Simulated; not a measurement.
# Ag4Pd4, BLYP: a self-consistent calculation at fixed positions

Program: an electronic-structure code (development build), plane waves with its own PAW datasets. The cell is a known structure type with other elements put in, at an estimated volume. It was generated, and needn't be a real material.

## Input

Lengths are in Å, energies in eV and positions fractional. Keys for the starting density, mixing and convergence are left out.

```yaml
crystal:
  lattice:
    - [7.25700248, 0.0, 0.0]
    - [0.0, 4.17631788, 0.0]
    - [0.0, 0.0, 5.57541041]
  atoms:
    - { symbol: Ag, position: [0.033, 0.25, 0.631] }
    - { symbol: Ag, position: [0.467, 0.75, 0.131] }
    - { symbol: Ag, position: [0.533, 0.25, 0.869] }
    - { symbol: Ag, position: [0.967, 0.75, 0.369] }
    - { symbol: Pd, position: [0.18, 0.25, 0.129] }
    - { symbol: Pd, position: [0.32, 0.75, 0.629] }
    - { symbol: Pd, position: [0.68, 0.25, 0.371] }
    - { symbol: Pd, position: [0.82, 0.75, 0.871] }
kpoints:
  mp_grid: { grid: [3, 4, 3], shift: [0.0, 0.5, 0.0] }
magnetization:
  spin_polarized: false
scf:
  occupations: { method: fermi_dirac, width: 0.0249 }
  lower_state_search: "off"
hamiltonian:
  pseudopotentials: { kind: paw }
  xc: blyp
basis:
  ecutwfc: 420
```

## Result

- Free energy: -58371.2781 eV per cell, -7296.4098 eV per atom (its zero depends on the PAW datasets)
- Energy extrapolated to zero smearing: -58371.2732 eV per cell
- Valence electrons: 148
- k-points at the start of the run: 8
- Spin: not polarised

Electrons near each atom are the smooth valence density's integral over a sphere (radii in Å: Ag 1.40, Pd 1.40). The spheres may overlap, only waves up to 11 Å⁻¹ are summed, and the values aren't ionic charges.

| Atom | Electrons |
|---|---|
| Ag 1 | 18.08 |
| Ag 2 | 18.08 |
| Ag 3 | 18.08 |
| Ag 4 | 18.08 |
| Pd 5 | 17.00 |
| Pd 6 | 17.00 |
| Pd 7 | 17.00 |
| Pd 8 | 17.00 |

Long-wave Fourier components of the smooth valence density, as its integral over the cell times exp(-iG·r), in electrons:

| h k l | d, Å | Re | Im |
|---|---|---|---|
| 1 0 1 | 4.421 | -24.2 | 0.00 |
| 1 0 -1 | 4.421 | -24.2 | 0.00 |
| 2 0 0 | 3.628 | 18.2 | 0.00 |
| 0 1 1 | 3.343 | 3.19 | 0.00 |
| 0 1 -1 | 3.343 | -3.19 | 0.00 |
| 2 0 1 | 3.041 | -11.3 | 0.00 |
| 2 0 -1 | 3.041 | 11.3 | 0.00 |
| 1 1 1 | 3.036 | -22.2 | 0.00 |
| 1 1 -1 | 3.036 | -22.2 | 0.00 |
| 1 -1 1 | 3.036 | 22.2 | 0.00 |
| 1 -1 -1 | 3.036 | 22.2 | 0.00 |
| 0 0 2 | 2.788 | -5.73 | 0.00 |
| 2 1 0 | 2.739 | -52.2 | 0.00 |
| 2 -1 0 | 2.739 | 52.2 | 0.00 |

This state isn't known to be the ground state.
